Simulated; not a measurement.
# Bi2P4Cu2Se2, r2SCAN: a self-consistent calculation at fixed positions

Program: an electronic-structure code (development build), plane waves with its own PAW datasets. The cell is a known structure type with other elements put in, at an estimated volume. It was generated, and needn't be a real material.

## Input

Lengths are in Å, energies in eV and positions fractional. Keys for the starting density, mixing and convergence are left out.

```yaml
crystal:
  lattice:
    - [3.872699, 0.0, 0.0]
    - [1.936349, -6.237884, 0.0]
    - [0.0, 0.0, -8.388408]
  atoms:
    - { symbol: Bi, position: [0.2997, 0.4006, 0.75] }
    - { symbol: Bi, position: [0.7003, 0.5994, 0.25] }
    - { symbol: P, position: [0.35239, 0.29522, 0.43825] }
    - { symbol: P, position: [0.64761, 0.70478, 0.93825] }
    - { symbol: P, position: [0.64761, 0.70478, 0.56175] }
    - { symbol: P, position: [0.35239, 0.29522, 0.06175] }
    - { symbol: Cu, position: [0.0, 0.0, 0.5] }
    - { symbol: Cu, position: [0.0, 0.0, 0.0] }
    - { symbol: Se, position: [0.93727, 0.12546, 0.75] }
    - { symbol: Se, position: [0.06273, 0.87454, 0.25] }
kpoints:
  mp_grid: { grid: [5, 3, 2], shift: [0.0, 0.0, 0.5] }
magnetization:
  spin_polarized: false
scf:
  occupations: { method: fermi_dirac, width: 0.0121 }
  lower_state_search: "off"
hamiltonian:
  pseudopotentials: { kind: paw }
  xc: r2scan
basis:
  ecutwfc: 500
```

## Result

- Free energy: -52071.1650 eV per cell, -5207.1165 eV per atom (its zero depends on the PAW datasets)
- Energy extrapolated to zero smearing: -52071.1631 eV per cell
- Valence electrons: 120
- k-points at the start of the run: 8
- Spin: not polarised

Electrons near each atom are the smooth valence density's integral over a sphere (radii in Å: Bi 1.40, P 1.39, Cu 1.40, Se 1.40). The spheres may overlap, only waves up to 11 Å⁻¹ are summed, and the values aren't ionic charges.

| Atom | Electrons |
|---|---|
| Bi 1 | 12.94 |
| Bi 2 | 12.94 |
| P 3 | 4.16 |
| P 4 | 4.16 |
| P 5 | 4.16 |
| P 6 | 4.16 |
| Cu 7 | 18.71 |
| Cu 8 | 18.71 |
| Se 9 | 15.40 |
| Se 10 | 15.40 |

Long-wave Fourier components of the smooth valence density, as its integral over the cell times exp(-iG·r), in electrons:

| h k l | d, Å | Re | Im |
|---|---|---|---|
| 0 1 0 | 6.238 | 30.9 | 0.00 |
| 0 1 1 | 5.006 | 27.8 | 0.00 |
| 0 1 -1 | 5.006 | -27.8 | 0.00 |
| 0 0 2 | 4.194 | -5.38 | 0.00 |
| 1 0 0 | 3.699 | 42.2 | 0.00 |
| 1 1 0 | 3.699 | 42.2 | 0.00 |
| 0 1 2 | 3.481 | 27.0 | 0.00 |
| 0 1 -2 | 3.481 | 27.0 | 0.00 |
| 1 0 1 | 3.384 | 5.25 | 0.00 |
| 1 0 -1 | 3.384 | -5.25 | 0.00 |
| 1 1 1 | 3.384 | -5.25 | 0.00 |
| 1 1 -1 | 3.384 | 5.25 | 0.00 |
| 0 2 0 | 3.119 | 28.4 | 0.00 |
| 0 2 1 | 2.923 | 8.24 | 0.00 |

This state isn't known to be the ground state.
